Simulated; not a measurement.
# Ir4Cm2, PBE: a self-consistent calculation at fixed positions

Program: an electronic-structure code (development build), plane waves with its own PAW datasets. The cell is disordered. It was generated, and needn't be a real material.

## Input

Lengths are in Å, energies in eV and positions fractional. Keys for the starting density, mixing and convergence are left out.

```yaml
crystal:
  lattice:
    - [4.765434, 0.722302, -0.088235]
    - [-0.338706, 4.825846, -0.404028]
    - [0.009718, -0.405692, 5.126188]
  atoms:
    - { symbol: Ir, position: [0.854321, 0.118394, 0.671028] }
    - { symbol: Ir, position: [0.456551, 0.802099, 0.370682] }
    - { symbol: Ir, position: [0.860209, 0.9981, 0.163272] }
    - { symbol: Ir, position: [0.057637, 0.606442, 0.59844] }
    - { symbol: Cm, position: [0.097602, 0.452637, 0.08187] }
    - { symbol: Cm, position: [0.56572, 0.623476, 0.84282] }
kpoints:
  mp_grid: { grid: [4, 4, 4], shift: [0.0, 0.0, 0.5] }
magnetization:
  spin_polarized: false
scf:
  occupations: { method: fermi_dirac }
  lower_state_search: "off"
hamiltonian:
  pseudopotentials: { kind: paw }
  xc: pbe
basis:
  ecutwfc: 420
```

## Result

- Free energy: -80121.3453 eV per cell, -13353.5576 eV per atom (its zero depends on the PAW datasets)
- Energy extrapolated to zero smearing: -80120.9565 eV per cell
- Valence electrons: 104
- k-points at the start of the run: 32
- Spin: not polarised

Electrons near each atom are the smooth valence density's integral over a sphere (radii in Å: Ir 1.40, Cm 1.40). The spheres may overlap, only waves up to 11 Å⁻¹ are summed, and the values aren't ionic charges.

| Atom | Electrons |
|---|---|
| Ir 1 | 16.08 |
| Ir 2 | 16.01 |
| Ir 3 | 16.11 |
| Ir 4 | 16.24 |
| Cm 5 | 16.03 |
| Cm 6 | 16.00 |

Long-wave Fourier components of the smooth valence density, as its integral over the cell times exp(-iG·r), in electrons:

| h k l | d, Å | Re | Im |
|---|---|---|---|
| 0 0 1 | 5.074 | -0.34 | 3.14 |
| 1 0 0 | 4.804 | 15.2 | 10.4 |
| 0 1 0 | 4.776 | -5.57 | 17.8 |
| 0 1 -1 | 3.794 | -10.1 | 3.95 |
| 1 1 0 | 3.527 | 5.53 | 2.30 |
| 1 0 -1 | 3.515 | 8.95 | 1.52 |
| 1 0 1 | 3.462 | -5.40 | 3.65 |
| 1 -1 0 | 3.262 | -7.00 | 36.4 |
| 0 1 1 | 3.230 | -3.96 | -18.1 |
| 1 1 -1 | 3.090 | -4.88 | -7.52 |
| 1 -1 1 | 2.876 | 20.5 | 6.87 |
| 1 1 1 | 2.735 | -0.91 | 8.04 |
| 1 -1 -1 | 2.628 | 7.51 | 1.71 |
| 0 0 2 | 2.537 | -5.13 | -13.2 |

This state isn't known to be the ground state.
